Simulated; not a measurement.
# SrO6GeTe, PBE: a self-consistent calculation at fixed positions

Program: an electronic-structure code (development build), plane waves with its own PAW datasets. The cell is strained, with displaced atoms. It was generated, and needn't be a real material. It carries a charge of +1 e.

## Input

Lengths are in Å, energies in eV and positions fractional. Keys for the starting density, mixing and convergence are left out.

```yaml
crystal:
  lattice:
    - [2.580923, 4.470299, 0.000184]
    - [-2.580693, 4.470166, -9.5e-05]
    - [0.000298, 5.4e-05, 5.506374]
  atoms:
    - { symbol: Sr, position: [0.01124, 0.980042, 0.994219] }
    - { symbol: O, position: [0.399978, 0.607467, 0.309821] }
    - { symbol: O, position: [0.993475, 0.397933, 0.300473] }
    - { symbol: O, position: [0.642328, 0.98166, 0.302605] }
    - { symbol: O, position: [0.989236, 0.623477, 0.69295] }
    - { symbol: O, position: [0.631944, 0.390389, 0.670529] }
    - { symbol: O, position: [0.375354, 0.992908, 0.685501] }
    - { symbol: Ge, position: [0.66109, 0.658144, 0.51738] }
    - { symbol: Te, position: [0.318402, 0.339531, 0.501505] }
kpoints:
  mp_grid: { grid: [4, 4, 3], shift: [0.0, 0.0, 0.0] }
magnetization:
  spin_polarized: false
scf:
  occupations: { method: cold, width: 0.1083 }
  lower_state_search: "off"
hamiltonian:
  pseudopotentials: { kind: paw }
  xc: pbe
total_charge: 1
basis:
  ecutwfc: 420
```

## Result

- Free energy: -18229.8653 eV per cell, -2025.5406 eV per atom (its zero depends on the PAW datasets)
- Energy extrapolated to zero smearing: -18229.8656 eV per cell
- Valence electrons: 75
- k-points at the start of the run: 26
- Spin: not polarised

Electrons near each atom are the smooth valence density's integral over a sphere (radii in Å: Sr 1.40, O 0.95, Ge 1.40, Te 1.40). The spheres may overlap, only waves up to 11 Å⁻¹ are summed, and the values aren't ionic charges.

| Atom | Electrons |
|---|---|
| Sr 1 | 7.93 |
| O 2 | 5.70 |
| O 3 | 5.69 |
| O 4 | 5.56 |
| O 5 | 5.75 |
| O 6 | 5.81 |
| O 7 | 5.73 |
| Ge 8 | 14.83 |
| Te 9 | 15.01 |

Long-wave Fourier components of the smooth valence density, as the integral over the cell of the density times exp(-iG·r), in electrons:

| h k l | d, Å | Re | Im |
|---|---|---|---|
| 0 0 1 | 5.506 | -29.7 | 1.16 |
| 1 1 0 | 4.470 | -9.48 | -1.06 |
| 1 0 0 | 4.470 | -8.56 | 0.12 |
| 0 1 0 | 4.470 | -11.5 | 1.62 |
| 1 0 1 | 3.471 | 17.0 | -0.44 |
| 0 1 -1 | 3.471 | 19.4 | 0.46 |
| 1 1 1 | 3.471 | 17.9 | 1.26 |
| 1 1 -1 | 3.470 | 14.0 | 1.78 |
| 1 0 -1 | 3.470 | 17.1 | -0.41 |
| 0 1 1 | 3.470 | 17.4 | 0.77 |
| 0 0 2 | 2.753 | 3.46 | -3.25 |
| 2 1 0 | 2.581 | 7.96 | 3.16 |
| 1 2 0 | 2.581 | 9.54 | 1.84 |
| 1 -1 0 | 2.581 | 10.6 | -0.10 |

This state isn't known to be the ground state.
